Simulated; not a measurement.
# Zn4Se4, PBE: a self-consistent calculation at fixed positions

Program: an electronic-structure code (development build), plane waves with its own PAW datasets. The cell is strained, with displaced atoms. It was generated, and needn't be a real material.

## Input

Lengths are in Å, energies in eV and positions fractional. Keys for the starting density, mixing and convergence are left out.

```yaml
crystal:
  lattice:
    - [5.997262, 3.573388, -0.038618]
    - [-1.94769, 3.484366, -0.004916]
    - [1.997138, 3.503601, 6.578298]
  atoms:
    - { symbol: Zn, position: [0.153615, 0.488472, 0.996548] }
    - { symbol: Zn, position: [0.659907, 0.031695, 0.989851] }
    - { symbol: Zn, position: [0.082264, 0.743477, 0.499981] }
    - { symbol: Zn, position: [0.576252, 0.258163, 0.492631] }
    - { symbol: Se, position: [0.47624, 0.828156, 0.382667] }
    - { symbol: Se, position: [0.966723, 0.29874, 0.38895] }
    - { symbol: Se, position: [0.394488, 0.048101, 0.890819] }
    - { symbol: Se, position: [0.899005, 0.545094, 0.892579] }
kpoints:
  mp_grid: { grid: [3, 5, 3], shift: [0.5, 0.5, 0.0] }
magnetization:
  spin_polarized: false
scf:
  occupations: { method: fermi_dirac }
  lower_state_search: "off"
hamiltonian:
  pseudopotentials: { kind: paw }
  xc: pbe
basis:
  ecutwfc: 420
```

## Result

- Free energy: -35157.6530 eV per cell, -4394.7066 eV per atom (its zero depends on the PAW datasets)
- Energy extrapolated to zero smearing: -35157.6530 eV per cell
- Valence electrons: 112
- k-points at the start of the run: 23
- Spin: not polarised

Electrons near each atom are the smooth valence density's integral over a sphere (radii in Å: Zn 1.40, Se 1.40). The spheres may overlap, only waves up to 11 Å⁻¹ are summed, and the values aren't ionic charges.

| Atom | Electrons |
|---|---|
| Zn 1 | 11.38 |
| Zn 2 | 11.33 |
| Zn 3 | 11.26 |
| Zn 4 | 11.32 |
| Se 5 | 15.15 |
| Se 6 | 15.12 |
| Se 7 | 15.15 |
| Se 8 | 15.19 |

Long-wave Fourier components of the smooth valence density, as its integral over the cell times exp(-iG·r), in electrons:

| h k l | d, Å | Re | Im |
|---|---|---|---|
| 0 0 1 | 6.600 | 0.68 | -0.41 |
| 1 0 0 | 6.197 | 0.26 | 0.40 |
| 1 0 1 | 6.141 | 1.16 | 0.45 |
| 0 1 0 | 3.822 | 1.03 | -3.66 |
| 0 1 1 | 3.817 | -1.29 | -2.81 |
| 1 0 -1 | 3.740 | -0.02 | -0.94 |
| 1 0 2 | 3.703 | -0.05 | -1.06 |
| 1 1 1 | 3.506 | -41.6 | -0.58 |
| 2 0 1 | 3.489 | -37.3 | -1.07 |
| 1 -1 0 | 3.423 | -46.0 | -0.91 |
| 0 0 2 | 3.300 | 43.1 | 47.8 |
| 1 1 0 | 3.106 | -25.9 | 0.26 |
| 2 0 0 | 3.099 | 29.5 | -0.83 |
| 1 1 2 | 3.087 | 21.8 | -0.47 |

This state isn't known to be the ground state.
